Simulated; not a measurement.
# Se4Cl4Hg6, PBE: a self-consistent calculation at fixed positions

Program: an electronic-structure code (development build), plane waves with its own PAW datasets. The cell is disordered. It was generated, and needn't be a real material.

## Input

Lengths are in Å, energies in eV and positions fractional. Keys for the starting density, mixing and convergence are left out.

```yaml
crystal:
  lattice:
    - [7.177557, -0.994786, 0.195348]
    - [0.845845, 8.46654, -1.325967]
    - [-0.391306, 1.622403, 6.392708]
  atoms:
    - { symbol: Se, position: [0.533387, 0.112314, 0.964498] }
    - { symbol: Se, position: [0.94967, 0.191508, 0.895324] }
    - { symbol: Se, position: [0.125145, 0.74237, 0.999466] }
    - { symbol: Se, position: [0.148757, 0.335418, 0.372455] }
    - { symbol: Cl, position: [0.728833, 0.872915, 0.227644] }
    - { symbol: Cl, position: [0.106261, 0.585414, 0.628748] }
    - { symbol: Cl, position: [0.93207, 0.87299, 0.606897] }
    - { symbol: Cl, position: [0.488641, 0.779539, 0.780264] }
    - { symbol: Hg, position: [0.223679, 0.991142, 0.306905] }
    - { symbol: Hg, position: [0.717166, 0.486379, 0.710814] }
    - { symbol: Hg, position: [0.422622, 0.64488, 0.364317] }
    - { symbol: Hg, position: [0.802799, 0.52915, 0.197124] }
    - { symbol: Hg, position: [0.736627, 0.184153, 0.443488] }
    - { symbol: Hg, position: [0.355506, 0.438772, 0.973323] }
kpoints:
  mp_grid: { grid: [3, 2, 3], shift: [0.5, 0.5, 0.5] }
magnetization:
  spin_polarized: false
scf:
  occupations: { method: fermi_dirac }
  lower_state_search: "off"
hamiltonian:
  pseudopotentials: { kind: paw }
  xc: pbe
basis:
  ecutwfc: 420
```

## Result

- Free energy: -109071.1599 eV per cell, -7790.7971 eV per atom (its zero depends on the PAW datasets)
- Energy extrapolated to zero smearing: -109070.9744 eV per cell
- Valence electrons: 212
- k-points at the start of the run: 9
- Spin: not polarised

Electrons near each atom are the smooth valence density's integral over a sphere (radii in Å: Se 1.40, Cl 1.28, Hg 1.40). The spheres may overlap, only waves up to 11 Å⁻¹ are summed, and the values aren't ionic charges.

| Atom | Electrons |
|---|---|
| Se 1 | 14.50 |
| Se 2 | 14.53 |
| Se 3 | 14.53 |
| Se 4 | 14.60 |
| Cl 5 | 6.06 |
| Cl 6 | 6.08 |
| Cl 7 | 6.04 |
| Cl 8 | 6.05 |
| Hg 9 | 18.35 |
| Hg 10 | 18.38 |
| Hg 11 | 18.37 |
| Hg 12 | 18.39 |
| Hg 13 | 18.35 |
| Hg 14 | 18.37 |

Long-wave Fourier components of the smooth valence density, as its integral over the cell times exp(-iG·r), in electrons:

| h k l | d, Å | Re | Im |
|---|---|---|---|
| 0 1 0 | 8.573 | -26.4 | -9.43 |
| 1 0 0 | 7.228 | -1.29 | 2.23 |
| 0 0 1 | 6.569 | 7.48 | -23.1 |
| 1 -1 0 | 5.628 | -11.8 | -0.33 |
| 0 1 1 | 5.440 | 3.36 | -6.93 |
| 1 1 0 | 5.430 | 25.9 | -12.7 |
| 1 0 -1 | 5.021 | 14.2 | -10.6 |
| 0 1 -1 | 5.015 | -8.71 | 6.94 |
| 1 0 1 | 4.716 | -22.2 | -11.2 |
| 1 -1 -1 | 4.513 | 0.22 | -10.4 |
| 0 2 0 | 4.287 | 13.0 | -20.6 |
| 1 1 1 | 4.198 | -19.6 | 30.8 |
| 1 1 -1 | 4.173 | 5.69 | 12.1 |
| 1 -1 1 | 4.069 | -0.47 | -15.9 |

This state isn't known to be the ground state.
